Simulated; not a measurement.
# Cl2B2N2H10, PBE: a self-consistent calculation at fixed positions

Program: an electronic-structure code (development build), plane waves with its own PAW datasets. The cell is strained, with displaced atoms. It was generated, and needn't be a real material.

## Input

Lengths are in Å, energies in eV and positions fractional. Keys for the starting density, mixing and convergence are left out.

```yaml
crystal:
  lattice:
    - [3.415889, 3.088944, -0.001305]
    - [3.319739, -2.980135, -0.036256]
    - [0.046463, -0.048926, -8.165377]
  atoms:
    - { symbol: Cl, position: [0.653305, 0.344078, 0.156387] }
    - { symbol: Cl, position: [0.349999, 0.65596, 0.651681] }
    - { symbol: B, position: [0.855727, 0.143153, 0.976581] }
    - { symbol: B, position: [0.143669, 0.860747, 0.474027] }
    - { symbol: "N", position: [0.10763, 0.889642, 0.048459] }
    - { symbol: "N", position: [0.899643, 0.096083, 0.548236] }
    - { symbol: H, position: [0.968287, 0.317575, 0.905095] }
    - { symbol: H, position: [0.032793, 0.688142, 0.410459] }
    - { symbol: H, position: [0.687813, 0.026966, 0.90512] }
    - { symbol: H, position: [0.309737, 0.963893, 0.407945] }
    - { symbol: H, position: [0.220886, 0.785891, 0.950997] }
    - { symbol: H, position: [0.786304, 0.219551, 0.449955] }
    - { symbol: H, position: [0.00429, 0.743842, 0.11786] }
    - { symbol: H, position: [0.986838, 0.257631, 0.614893] }
    - { symbol: H, position: [0.256375, 0.985311, 0.115776] }
    - { symbol: H, position: [0.745823, 0.009293, 0.618127] }
kpoints:
  mp_grid: { grid: [4, 4, 3], shift: [0.0, 0.0, 0.0] }
magnetization:
  spin_polarized: false
scf:
  occupations: { method: fermi_dirac }
  lower_state_search: "off"
hamiltonian:
  pseudopotentials: { kind: paw }
  xc: pbe
basis:
  ecutwfc: 420
```

## Result

- Free energy: -3404.4351 eV per cell, -212.7772 eV per atom (its zero depends on the PAW datasets)
- Energy extrapolated to zero smearing: -3404.4351 eV per cell
- Valence electrons: 40
- k-points at the start of the run: 26
- Spin: not polarised

Electrons near each atom are the smooth valence density's integral over a sphere (radii in Å: Cl 1.28, B 1.15, N 1.02, H 0.66). The spheres may overlap, only waves up to 11 Å⁻¹ are summed, and the values aren't ionic charges.

| Atom | Electrons |
|---|---|
| Cl 1 | 6.29 |
| Cl 2 | 6.31 |
| B 3 | 3.65 |
| B 4 | 3.89 |
| N 5 | 5.57 |
| N 6 | 5.56 |
| H 7 | 0.86 |
| H 8 | 0.89 |
| H 9 | 0.85 |
| H 10 | 0.91 |
| H 11 | 0.90 |
| H 12 | 0.85 |
| H 13 | 0.96 |
| H 14 | 0.94 |
| H 15 | 0.96 |
| H 16 | 0.96 |

Long-wave Fourier components of the smooth valence density, as its integral over the cell times exp(-iG·r), in electrons:

| h k l | d, Å | Re | Im |
|---|---|---|---|
| 0 0 1 | 8.165 | -0.18 | -0.12 |
| 1 0 0 | 4.580 | 6.02 | -0.09 |
| 0 1 0 | 4.437 | 6.21 | 0.36 |
| 0 0 2 | 4.082 | 9.62 | -11.2 |
| 1 0 -1 | 3.997 | -2.86 | 2.02 |
| 1 0 1 | 3.993 | 2.74 | 1.97 |
| 0 1 1 | 3.925 | -3.06 | -1.90 |
| 0 1 -1 | 3.872 | 2.66 | -2.00 |
| 1 1 0 | 3.366 | 19.3 | 0.00 |
| 1 1 1 | 3.125 | -0.04 | -0.01 |
| 1 1 -1 | 3.100 | -0.31 | 0.26 |
| 1 0 -2 | 3.049 | 8.33 | -1.62 |
| 1 0 2 | 3.046 | 8.23 | 0.96 |
| 1 -1 0 | 3.033 | -4.29 | -0.12 |

This state isn't known to be the ground state.
